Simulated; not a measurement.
# In3Be3Sm3, PBE: a self-consistent calculation at fixed positions

Program: an electronic-structure code (development build), plane waves with its own PAW datasets. The cell is a known structure type with other elements put in, then strained and with its atoms displaced. It was generated, and needn't be a real material.

## Input

Lengths are in Å, energies in eV and positions fractional. Keys for the starting density, mixing and convergence are left out.

```yaml
crystal:
  lattice:
    - [3.706727, 6.455608, 0.044134]
    - [-3.73536, 6.472139, 0.037557]
    - [0.003482, 0.024967, 3.949137]
  atoms:
    - { symbol: In, position: [0.745252, 0.261984, 0.995314] }
    - { symbol: In, position: [0.243363, 0.032575, 0.968105] }
    - { symbol: In, position: [0.986842, 0.775274, 0.028512] }
    - { symbol: Be, position: [0.009153, 0.011231, 0.545144] }
    - { symbol: Be, position: [0.330442, 0.318857, 0.979377] }
    - { symbol: Be, position: [0.677716, 0.642842, 0.052581] }
    - { symbol: Sm, position: [0.392012, 0.603439, 0.446482], spin: 5.0 }
    - { symbol: Sm, position: [0.549219, 0.031157, 0.52142], spin: 5.0 }
    - { symbol: Sm, position: [0.007051, 0.404121, 0.503932], spin: 5.0 }
kpoints:
  mp_grid: { grid: [3, 3, 5], shift: [0.0, 0.5, 0.0] }
magnetization:
  spin_polarized: true
scf:
  occupations: { method: cold, width: 0.0458 }
hamiltonian:
  pseudopotentials: { kind: paw }
  xc: pbe
basis:
  ecutwfc: 420
```

## Result

- Free energy: -41804.8593 eV per cell, -4644.9844 eV per atom (its zero depends on the PAW datasets)
- Energy extrapolated to zero smearing: -41804.8597 eV per cell
- Valence electrons: 93
- k-points at the start of the run: 23
- Spin: collinear
- Total spin moment of the cell: about 18.7 μB

Electrons near each atom are the smooth valence density's integral over a sphere (radii in Å: In 1.40, Be 1.31, Sm 1.40). The spheres may overlap, only waves up to 11 Å⁻¹ are summed, and the values aren't ionic charges. The spin moments are the program's own, from other spheres that don't overlap.

| Atom | Electrons | Spin moment, μB |
|---|---|---|
| In 1 | 11.58 | 0.00 |
| In 2 | 11.69 | 0.01 |
| In 3 | 11.53 | 0.01 |
| Be 4 | 1.76 | -0.01 |
| Be 5 | 1.78 | 0.13 |
| Be 6 | 1.62 | 0.12 |
| Sm 7 | 13.79 | 5.56 |
| Sm 8 | 13.84 | 5.53 |
| Sm 9 | 13.84 | 5.59 |

Long-wave Fourier components of the smooth valence density, as its integral over the cell times exp(-iG·r), in electrons:

| h k l | d, Å | Re | Im |
|---|---|---|---|
| 1 1 0 | 6.463 | 0.39 | -0.99 |
| 0 1 0 | 6.462 | 3.24 | -4.88 |
| 1 0 0 | 6.437 | 1.55 | -4.15 |
| 0 0 1 | 3.949 | -3.47 | -1.32 |
| 1 2 0 | 3.736 | -22.7 | 7.55 |
| 2 1 0 | 3.722 | -15.9 | -0.60 |
| 1 -1 0 | 3.721 | -18.1 | -0.94 |
| 1 1 1 | 3.389 | 16.1 | -4.37 |
| 1 0 1 | 3.378 | 12.9 | 4.49 |
| 0 1 1 | 3.377 | 17.7 | 5.27 |
| 0 1 -1 | 3.362 | 8.24 | -5.49 |
| 1 0 -1 | 3.354 | 13.8 | 3.72 |
| 1 1 -1 | 3.351 | 11.1 | 4.44 |
| 2 2 0 | 3.232 | 10.8 | 3.76 |

This state isn't known to be the ground state. An open f shell has many self-consistent states, and a run often ends in a higher one.
